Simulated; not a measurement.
# Zn2Sr2Ga2, a composed functional: a self-consistent calculation at fixed positions

Program: an electronic-structure code (development build), plane waves with its own PAW datasets. The cell is a known structure type with other elements put in, at an estimated volume. It was generated, and needn't be a real material.

## Input

Lengths are in Å, energies in eV and positions fractional. Keys for the starting density, mixing and convergence are left out.

```yaml
crystal:
  lattice:
    - [4.535024, 0.0, 0.0]
    - [0.0, 4.535024, 0.0]
    - [0.0, 0.0, 7.54862]
  atoms:
    - { symbol: Zn, position: [0.75, 0.25, 0.5] }
    - { symbol: Zn, position: [0.25, 0.75, 0.5] }
    - { symbol: Sr, position: [0.25, 0.25, 0.1702] }
    - { symbol: Sr, position: [0.75, 0.75, 0.8298] }
    - { symbol: Ga, position: [0.25, 0.25, 0.7145] }
    - { symbol: Ga, position: [0.75, 0.75, 0.2855] }
kpoints:
  mp_grid: { grid: [4, 4, 3], shift: [0.0, 0.0, 0.5] }
magnetization:
  spin_polarized: false
scf:
  occupations: { method: fermi_dirac }
  lower_state_search: "off"
hamiltonian:
  pseudopotentials: { kind: paw }
  xc: { exchange: r2scan, correlation: pbe }
basis:
  ecutwfc: 500
```

## Result

- Free energy: -21340.9360 eV per cell, -3556.8227 eV per atom (its zero depends on the PAW datasets)
- Energy extrapolated to zero smearing: -21340.8940 eV per cell
- Valence electrons: 70
- k-points at the start of the run: 12
- Spin: not polarised

Electrons near each atom are the smooth valence density's integral over a sphere (radii in Å: Zn 1.40, Sr 1.40, Ga 1.40). The spheres may overlap, only waves up to 11 Å⁻¹ are summed, and the values aren't ionic charges.

| Atom | Electrons |
|---|---|
| Zn 1 | 11.14 |
| Zn 2 | 11.14 |
| Sr 3 | 7.98 |
| Sr 4 | 7.98 |
| Ga 5 | 11.94 |
| Ga 6 | 11.94 |

Long-wave Fourier components of the smooth valence density, as its integral over the cell times exp(-iG·r), in electrons:

| h k l | d, Å | Re | Im |
|---|---|---|---|
| 0 0 1 | 7.549 | -19.7 | 0.00 |
| 0 1 1 | 3.887 | 9.75 | 0.00 |
| 0 1 -1 | 3.887 | -9.75 | 0.00 |
| 1 0 1 | 3.887 | 9.75 | 0.00 |
| 1 0 -1 | 3.887 | -9.75 | 0.00 |
| 0 0 2 | 3.774 | -6.07 | 0.00 |
| 1 1 0 | 3.207 | -11.2 | 0.00 |
| 1 -1 0 | 3.207 | 11.2 | 0.00 |
| 1 1 1 | 2.951 | -17.2 | 0.00 |
| 1 1 -1 | 2.951 | -17.2 | 0.00 |
| 1 -1 1 | 2.951 | 17.2 | 0.00 |
| 1 -1 -1 | 2.951 | 17.2 | 0.00 |
| 0 1 2 | 2.901 | -15.0 | 0.00 |
| 0 1 -2 | 2.901 | 15.0 | 0.00 |

This state isn't known to be the ground state.
